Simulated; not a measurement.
# H2Se, PBE: a self-consistent calculation at fixed positions

Program: an electronic-structure code (development build), plane waves with its own PAW datasets. The cell is a known structure type with other elements put in, then strained and with its atoms displaced. It was generated, and needn't be a real material.

## Input

Lengths are in Å, energies in eV and positions fractional. Keys for the starting density, mixing and convergence are left out.

```yaml
crystal:
  lattice:
    - [0.098444, 3.054687, 2.950097]
    - [3.086209, 0.079567, 2.968974]
    - [3.032291, 3.019646, 0.133485]
  atoms:
    - { symbol: H, position: [0.254319, 0.29378, 0.241344] }
    - { symbol: H, position: [0.735446, 0.730737, 0.750108] }
    - { symbol: Se, position: [0.01708, 0.979954, 0.004269] }
kpoints:
  mp_grid: { grid: [5, 5, 5], shift: [0.0, 0.5, 0.0] }
magnetization:
  spin_polarized: false
scf:
  occupations: { method: fermi_dirac }
  lower_state_search: "off"
hamiltonian:
  pseudopotentials: { kind: paw }
  xc: pbe
basis:
  ecutwfc: 420
```

## Result

- Free energy: -5497.1063 eV per cell, -1832.3688 eV per atom (its zero depends on the PAW datasets)
- Energy extrapolated to zero smearing: -5497.0895 eV per cell
- Valence electrons: 18
- k-points at the start of the run: 63
- Spin: not polarised

Electrons near each atom are the smooth valence density's integral over a sphere (radii in Å: H 0.66, Se 1.40). The spheres may overlap, only waves up to 11 Å⁻¹ are summed, and the values aren't ionic charges.

| Atom | Electrons |
|---|---|
| H 1 | 0.42 |
| H 2 | 0.41 |
| Se 3 | 14.52 |

Long-wave Fourier components of the smooth valence density, as the integral over the cell of the density times exp(-iG·r), in electrons:

| h k l | d, Å | Re | Im |
|---|---|---|---|
| 1 1 1 | 3.545 | 12.1 | -0.10 |
| 0 1 0 | 3.420 | 11.3 | 1.50 |
| 1 0 0 | 3.391 | 11.4 | -1.25 |
| 0 0 1 | 3.335 | 11.5 | -0.31 |
| 0 1 1 | 3.007 | 9.64 | 1.15 |
| 1 0 1 | 2.995 | 9.55 | -1.55 |
| 1 1 0 | 2.888 | 9.47 | 0.26 |
| 1 2 1 | 2.138 | 8.82 | 0.88 |
| 1 1 2 | 2.136 | 8.90 | -0.27 |
| 2 1 1 | 2.120 | 8.77 | -0.91 |
| 1 -1 0 | 2.108 | 8.62 | -1.77 |
| 0 1 -1 | 2.041 | 8.46 | 1.11 |
| 1 0 -1 | 2.032 | 8.47 | -0.62 |
| 1 2 2 | 1.846 | 6.88 | 0.67 |

This state isn't known to be the ground state.
